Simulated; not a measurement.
# NaScTe2, a composed functional: a self-consistent calculation at fixed positions

Program: an electronic-structure code (development build), plane waves with its own PAW datasets. The cell is a known structure type with other elements put in, at an estimated volume, with no exact symmetry. It was generated, and needn't be a real material.

## Input

Lengths are in Å, energies in eV and positions fractional. Keys for the starting density, mixing and convergence are left out.

```yaml
crystal:
  lattice:
    - [4.12151506, 0.00935629, -0.00119983]
    - [-2.05265493, 3.55665386, 0.00886958]
    - [-2.06019202, 1.19942132, 7.41621873]
  atoms:
    - { symbol: Na, position: [0.049274, 0.885868, 0.973731] }
    - { symbol: Sc, position: [0.540501, 0.551637, 0.476586] }
    - { symbol: Te, position: [0.260141, 0.68513, 0.728362] }
    - { symbol: Te, position: [0.699335, 0.275128, 0.284974] }
kpoints:
  mp_grid: { grid: [3, 3, 1], shift: [0, 0, 0] }
magnetization:
  spin_polarized: false
scf:
  occupations: { method: fermi_dirac, width: 0.0323 }
hamiltonian:
  pseudopotentials: { kind: paw }
  xc:
    exchange: pbe
    correlation: pbe
    exx: { coeff: 0.31, omega: 0.245 }
basis:
  ecutwfc: 420
```

## Result

The hybrid ran on the mesh above. Its free energy and density were then corrected to a 5×5×3 mesh, by adding the change that a PBE run showed between the two meshes.

- Free energy: -17597.9020 eV per cell, -4399.4755 eV per atom (its zero depends on the PAW datasets)
- Valence electrons: 52
- k-points at the start of the run: 5
- Spin: not polarised

Electrons near each atom are the smooth valence density's integral over a sphere (radii in Å: Na 1.40, Sc 1.40, Te 1.40). The spheres may overlap, only waves up to 11 Å⁻¹ are summed, and the values aren't ionic charges.

| Atom | Electrons |
|---|---|
| Na 1 | 8.32 |
| Sc 2 | 9.54 |
| Te 3 | 14.27 |
| Te 4 | 14.40 |

Long-wave Fourier components of the smooth valence density, as its integral over the cell times exp(-iG·r), in electrons:

| h k l | d, Å | Re | Im |
|---|---|---|---|
| 0 0 1 | 7.413 | -6.52 | 0.23 |
| 0 0 2 | 3.706 | -7.10 | 6.19 |
| 1 0 0 | 3.530 | -4.18 | -0.87 |
| 1 -1 -1 | 3.517 | 8.64 | -5.43 |
| 0 1 0 | 3.514 | -7.30 | 6.13 |
| 1 0 -1 | 3.401 | -6.75 | -9.22 |
| 0 1 1 | 3.396 | -7.51 | 2.63 |
| 1 -1 0 | 3.388 | -8.21 | -5.56 |
| 1 0 1 | 3.009 | 31.7 | -0.02 |
| 1 -1 -2 | 3.002 | 20.0 | -6.75 |
| 0 1 -1 | 2.993 | 29.6 | 3.76 |
| 0 1 2 | 2.786 | 7.87 | 6.24 |
| 1 0 -2 | 2.784 | 9.15 | 1.13 |
| 1 -1 1 | 2.776 | -6.61 | -5.93 |

This state isn't known to be the ground state.
